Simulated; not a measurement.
# YNaSe2, r2SCANh: a self-consistent calculation at fixed positions

Program: an electronic-structure code (development build), plane waves with its own PAW datasets. The cell is a known structure type with other elements put in, at an estimated volume. It was generated, and needn't be a real material.

## Input

Lengths are in Å, energies in eV and positions fractional. Keys for the starting density, mixing and convergence are left out.

```yaml
crystal:
  lattice:
    - [4.05431, 0.0, 0.0]
    - [-2.027155, 3.511139, 0.0]
    - [-2.027155, 1.17038, 6.779361]
  atoms:
    - { symbol: "Y", position: [0.5, 0.5, 0.5] }
    - { symbol: Na, position: [0.0, 0.0, 0.0] }
    - { symbol: Se, position: [0.2426, 0.7574, 0.7278] }
    - { symbol: Se, position: [0.7574, 0.2426, 0.2722] }
kpoints:
  mp_grid: { grid: [3, 3, 2], shift: [0, 0, 0] }
magnetization:
  spin_polarized: false
scf:
  occupations: { method: fermi_dirac }
hamiltonian:
  pseudopotentials: { kind: paw }
  xc: r2scanh
basis:
  ecutwfc: 500
```

## Result

The hybrid ran on the mesh above. Its free energy and density were then corrected to a 5×5×3 mesh, by adding the change that an r2SCAN run showed between the two meshes.

- Free energy: -16311.7910 eV per cell, -4077.9477 eV per atom (its zero depends on the PAW datasets)
- Valence electrons: 52
- k-points at the start of the run: 8
- Spin: not polarised

Electrons near each atom are the smooth valence density's integral over a sphere (radii in Å: Y 1.40, Na 1.40, Se 1.40). The spheres may overlap, only waves up to 11 Å⁻¹ are summed, and the values aren't ionic charges.

| Atom | Electrons |
|---|---|
| Y 1 | 8.80 |
| Na 2 | 8.23 |
| Se 3 | 15.24 |
| Se 4 | 15.24 |

Long-wave Fourier components of the smooth valence density, as its integral over the cell times exp(-iG·r), in electrons:

| h k l | d, Å | Re | Im |
|---|---|---|---|
| 0 0 1 | 6.779 | -4.96 | 0.00 |
| 1 -1 -1 | 3.460 | 2.13 | 0.00 |
| 0 1 0 | 3.460 | 2.13 | 0.00 |
| 1 0 0 | 3.460 | 2.13 | 0.00 |
| 0 0 2 | 3.390 | -9.82 | 0.00 |
| 1 -1 0 | 3.319 | -10.6 | 0.00 |
| 0 1 1 | 3.319 | -10.6 | 0.00 |
| 1 0 -1 | 3.319 | -10.6 | 0.00 |
| 0 1 -1 | 2.889 | 32.5 | 0.00 |
| 1 0 1 | 2.889 | 32.5 | 0.00 |
| 1 -1 -2 | 2.889 | 32.5 | 0.00 |
| 0 1 2 | 2.658 | 6.49 | 0.00 |
| 1 0 -2 | 2.658 | 6.49 | 0.00 |
| 1 -1 1 | 2.658 | 6.49 | 0.00 |

This state isn't known to be the ground state.
